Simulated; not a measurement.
# F3NaV, r2SCAN0: a self-consistent calculation at fixed positions

Program: an electronic-structure code (development build), plane waves with its own PAW datasets. The cell is a known structure type with other elements put in, at an estimated volume. It was generated, and needn't be a real material.

## Input

Lengths are in Å, energies in eV and positions fractional. Keys for the starting density, mixing and convergence are left out.

```yaml
crystal:
  lattice:
    - [3.90868429, 0.0, 0.0]
    - [0.0, 3.90868429, 0.0]
    - [0.0, 0.0, 3.90868429]
  atoms:
    - { symbol: F, position: [0.5, 0.0, 0.0], spin: 0.0 }
    - { symbol: F, position: [0.0, 0.5, 0.0], spin: 0.0 }
    - { symbol: F, position: [0.0, 0.0, 0.5], spin: 0.0 }
    - { symbol: Na, position: [0.5, 0.5, 0.5], spin: 0.0 }
    - { symbol: V, position: [0.0, 0.0, 0.0], spin: 2.0 }
kpoints:
  mp_grid: { grid: [5, 5, 5], shift: [0, 0, 0] }
magnetization:
  spin_polarized: true
scf:
  occupations: { method: fermi_dirac }
hamiltonian:
  pseudopotentials: { kind: paw }
  xc: r2scan0
basis:
  ecutwfc: 500
```

## Result

- Free energy: -6838.4716 eV per cell, -1367.6943 eV per atom (its zero depends on the PAW datasets)
- Energy extrapolated to zero smearing: -6838.4716 eV per cell
- Valence electrons: 43
- k-points at the start of the run: 10
- Spin: collinear
- Total spin moment of the cell: about 3.0 μB

Electrons near each atom are the smooth valence density's integral over a sphere (radii in Å: F 0.96, Na 1.40, V 1.40). The spheres may overlap, only waves up to 11 Å⁻¹ are summed, and the values aren't ionic charges. The spin moments are the program's own, from other spheres that don't overlap.

| Atom | Electrons | Spin moment, μB |
|---|---|---|
| F 1 | 6.85 | 0.04 |
| F 2 | 6.85 | 0.04 |
| F 3 | 6.85 | 0.04 |
| Na 4 | 8.12 | 0.00 |
| V 5 | 13.10 | 2.18 |

Long-wave Fourier components of the smooth valence density, as its integral over the cell times exp(-iG·r), in electrons:

| h k l | d, Å | Re | Im |
|---|---|---|---|
| 0 0 1 | 3.909 | 8.69 | 0.00 |
| 0 1 0 | 3.909 | 8.69 | 0.00 |
| 1 0 0 | 3.909 | 8.69 | 0.00 |
| 0 1 1 | 2.764 | 9.09 | 0.00 |
| 0 1 -1 | 2.764 | 9.09 | 0.00 |
| 1 0 1 | 2.764 | 9.09 | 0.00 |
| 1 0 -1 | 2.764 | 9.09 | 0.00 |
| 1 1 0 | 2.764 | 9.09 | 0.00 |
| 1 -1 0 | 2.764 | 9.09 | 0.00 |
| 1 1 1 | 2.257 | -12.7 | 0.00 |
| 1 1 -1 | 2.257 | -12.7 | 0.00 |
| 1 -1 1 | 2.257 | -12.7 | 0.00 |
| 1 -1 -1 | 2.257 | -12.7 | 0.00 |
| 0 0 2 | 1.954 | 22.7 | 0.00 |

This state isn't known to be the ground state. A hybrid can settle in a wrong state on a partly filled d or f shell, so these values are doubtful.
